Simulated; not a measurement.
# Cu4Nd2, a composed functional: a self-consistent calculation at fixed positions

Program: an electronic-structure code (development build), plane waves with its own PAW datasets. The cell is strained, with displaced atoms. It was generated, and needn't be a real material.

## Input

Lengths are in Å, energies in eV and positions fractional. Keys for the starting density, mixing and convergence are left out.

```yaml
crystal:
  lattice:
    - [-2.206311, 3.552296, 3.746166]
    - [4.381335, -0.010416, -0.008615]
    - [2.189603, 3.504405, -3.710645]
  atoms:
    - { symbol: Cu, position: [0.212887, 0.154478, 0.869145] }
    - { symbol: Cu, position: [0.599858, 0.164154, 0.278348] }
    - { symbol: Cu, position: [0.777627, 0.850515, 0.116314] }
    - { symbol: Cu, position: [0.380654, 0.82244, 0.719454] }
    - { symbol: Nd, position: [0.785392, 0.554342, 0.701429] }
    - { symbol: Nd, position: [0.207435, 0.46821, 0.286035] }
kpoints:
  mp_grid: { grid: [4, 5, 4], shift: [0.0, 0.5, 0.5] }
magnetization:
  spin_polarized: false
scf:
  occupations: { method: cold, width: 0.0132 }
  lower_state_search: "off"
hamiltonian:
  pseudopotentials: { kind: paw }
  xc: { exchange: pbe, correlation: lyp }
basis:
  ecutwfc: 420
```

## Result

- Free energy: -41148.7040 eV per cell, -6858.1173 eV per atom (its zero depends on the PAW datasets)
- Energy extrapolated to zero smearing: -41148.7042 eV per cell
- Valence electrons: 104
- k-points at the start of the run: 40
- Spin: not polarised

Electrons near each atom are the smooth valence density's integral over a sphere (radii in Å: Cu 1.40, Nd 1.40). The spheres may overlap, only waves up to 11 Å⁻¹ are summed, and the values aren't ionic charges.

| Atom | Electrons |
|---|---|
| Cu 1 | 18.61 |
| Cu 2 | 18.59 |
| Cu 3 | 18.59 |
| Cu 4 | 18.61 |
| Nd 5 | 11.62 |
| Nd 6 | 11.62 |

Long-wave Fourier components of the smooth valence density, as its integral over the cell times exp(-iG·r), in electrons:

| h k l | d, Å | Re | Im |
|---|---|---|---|
| 1 0 0 | 5.148 | -14.6 | -1.31 |
| 0 0 1 | 5.097 | 12.7 | 0.86 |
| 1 -1 -1 | 3.783 | 12.9 | -0.68 |
| 0 1 0 | 3.770 | 17.6 | 1.50 |
| 1 -1 0 | 3.730 | 0.07 | 0.81 |
| 1 0 -1 | 3.724 | -18.1 | -0.81 |
| 0 1 1 | 3.714 | 0.97 | -0.54 |
| 1 0 1 | 3.528 | 34.1 | 2.62 |
| 2 -1 -1 | 2.647 | -24.7 | -0.82 |
| 1 1 0 | 2.632 | -18.8 | 0.54 |
| 1 -1 -2 | 2.627 | 14.6 | 0.67 |
| 0 1 -1 | 2.624 | 22.3 | 0.41 |
| 2 -1 0 | 2.592 | 30.5 | 2.86 |
| 1 1 1 | 2.577 | 35.9 | 2.72 |

This state isn't known to be the ground state.
